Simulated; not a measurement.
# Na2N4Ca2, PBE: a self-consistent calculation at fixed positions

Program: an electronic-structure code (development build), plane waves with its own PAW datasets. The cell is disordered. It was generated, and needn't be a real material.

## Input

Lengths are in Å, energies in eV and positions fractional. Keys for the starting density, mixing and convergence are left out.

```yaml
crystal:
  lattice:
    - [4.162173, 0.443151, 0.217773]
    - [-0.453885, 4.503557, -0.634173]
    - [0.149117, 0.933743, 5.392346]
  atoms:
    - { symbol: Na, position: [0.404026, 0.531698, 0.933892] }
    - { symbol: Na, position: [0.615481, 0.776811, 0.477542] }
    - { symbol: "N", position: [0.183352, 0.718954, 0.28019] }
    - { symbol: "N", position: [0.507831, 0.996488, 0.00189] }
    - { symbol: "N", position: [0.58883, 0.200055, 0.66896] }
    - { symbol: "N", position: [0.87701, 0.486001, 0.720268] }
    - { symbol: Ca, position: [0.055027, 0.236143, 0.335857] }
    - { symbol: Ca, position: [0.027951, 0.03074, 0.842027] }
kpoints:
  mp_grid: { grid: [4, 4, 4], shift: [0.5, 0.0, 0.5] }
magnetization:
  spin_polarized: false
scf:
  occupations: { method: gaussian, width: 0.2646 }
  lower_state_search: "off"
hamiltonian:
  pseudopotentials: { kind: paw }
  xc: pbe
basis:
  ecutwfc: 420
```

## Result

- Free energy: -8137.9960 eV per cell, -1017.2495 eV per atom (its zero depends on the PAW datasets)
- Energy extrapolated to zero smearing: -8137.9404 eV per cell
- Valence electrons: 58
- k-points at the start of the run: 32
- Spin: not polarised

Electrons near each atom are the smooth valence density's integral over a sphere (radii in Å: Na 1.40, N 1.02, Ca 1.40). The spheres may overlap, only waves up to 11 Å⁻¹ are summed, and the values aren't ionic charges.

| Atom | Electrons |
|---|---|
| Na 1 | 8.85 |
| Na 2 | 8.73 |
| N 3 | 4.58 |
| N 4 | 4.57 |
| N 5 | 4.62 |
| N 6 | 4.62 |
| Ca 7 | 8.68 |
| Ca 8 | 8.93 |

Long-wave Fourier components of the smooth valence density, as its integral over the cell times exp(-iG·r), in electrons:

| h k l | d, Å | Re | Im |
|---|---|---|---|
| 0 0 1 | 5.447 | 0.34 | 5.74 |
| 0 1 0 | 4.569 | 2.20 | 0.28 |
| 1 0 0 | 4.172 | -1.03 | -1.48 |
| 0 1 1 | 3.551 | 3.06 | -2.06 |
| 1 0 1 | 3.478 | -9.29 | -11.4 |
| 0 1 -1 | 3.451 | -3.57 | -1.61 |
| 1 0 -1 | 3.168 | 3.40 | -5.18 |
| 1 -1 0 | 3.087 | 4.47 | 11.1 |
| 1 1 0 | 3.074 | 2.61 | -6.26 |
| 1 1 1 | 2.787 | 7.41 | 11.0 |
| 1 -1 1 | 2.748 | 7.37 | 0.55 |
| 0 0 2 | 2.724 | 1.69 | 13.2 |
| 1 -1 -1 | 2.628 | -3.94 | -4.44 |
| 1 1 -1 | 2.579 | 12.4 | 2.17 |

This state isn't known to be the ground state.
